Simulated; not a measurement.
# PdF6Ca, LC-ωPBE: a self-consistent calculation at fixed positions

Program: an electronic-structure code (development build), plane waves with its own PAW datasets. The cell is a known structure type with other elements put in, at an estimated volume. It was generated, and needn't be a real material.

## Input

Lengths are in Å, energies in eV and positions fractional. Keys for the starting density, mixing and convergence are left out.

```yaml
crystal:
  lattice:
    - [5.259811, 0.0, 0.0]
    - [-2.629905, 4.555136, 0.0]
    - [-2.629905, 1.518379, 4.945296]
  atoms:
    - { symbol: Pd, position: [0.0, 0.0, 0.0] }
    - { symbol: F, position: [0.245, 0.095, 0.79] }
    - { symbol: F, position: [0.905, 0.36, 0.79] }
    - { symbol: F, position: [0.64, 0.755, 0.79] }
    - { symbol: F, position: [0.755, 0.905, 0.21] }
    - { symbol: F, position: [0.095, 0.64, 0.21] }
    - { symbol: F, position: [0.36, 0.245, 0.21] }
    - { symbol: Ca, position: [0.5, 0.5, 0.5] }
kpoints:
  mp_grid: { grid: [3, 3, 2], shift: [0, 0, 0] }
magnetization:
  spin_polarized: false
scf:
  occupations: { method: fermi_dirac }
hamiltonian:
  pseudopotentials: { kind: paw }
  xc: lc_wpbe
basis:
  ecutwfc: 420
```

## Result

The hybrid ran on the mesh above. Its free energy and density were then corrected to a 4×4×4 mesh, by adding the change that a PBE run showed between the two meshes.

- Free energy: -13647.6111 eV per cell, -1705.9514 eV per atom (its zero depends on the PAW datasets)
- Valence electrons: 70
- k-points at the start of the run: 10
- Spin: not polarised

Electrons near each atom are the smooth valence density's integral over a sphere (radii in Å: Pd 1.40, F 0.96, Ca 1.40). The spheres may overlap, only waves up to 11 Å⁻¹ are summed, and the values aren't ionic charges.

| Atom | Electrons |
|---|---|
| Pd 1 | 18.13 |
| F 2 | 6.74 |
| F 3 | 6.74 |
| F 4 | 6.74 |
| F 5 | 6.74 |
| F 6 | 6.74 |
| F 7 | 6.74 |
| Ca 8 | 8.49 |

Long-wave Fourier components of the smooth valence density, as its integral over the cell times exp(-iG·r), in electrons:

| h k l | d, Å | Re | Im |
|---|---|---|---|
| 0 0 1 | 4.945 | 16.8 | 0.00 |
| 0 1 0 | 4.354 | 9.57 | 0.00 |
| 1 0 0 | 4.354 | 9.57 | 0.00 |
| 1 -1 -1 | 4.354 | 9.57 | 0.00 |
| 0 1 1 | 3.882 | 24.4 | 0.00 |
| 1 0 -1 | 3.882 | 24.4 | 0.00 |
| 1 -1 0 | 3.882 | 24.4 | 0.00 |
| 0 1 -1 | 2.876 | 13.3 | 0.00 |
| 1 0 1 | 2.876 | 13.3 | 0.00 |
| 1 -1 -2 | 2.876 | 13.3 | 0.00 |
| 1 -2 -1 | 2.630 | 0.76 | 0.00 |
| 1 1 0 | 2.630 | 0.76 | 0.00 |
| 2 -1 -1 | 2.630 | 0.76 | 0.00 |
| 0 1 2 | 2.486 | 4.41 | 0.00 |

This state isn't known to be the ground state.
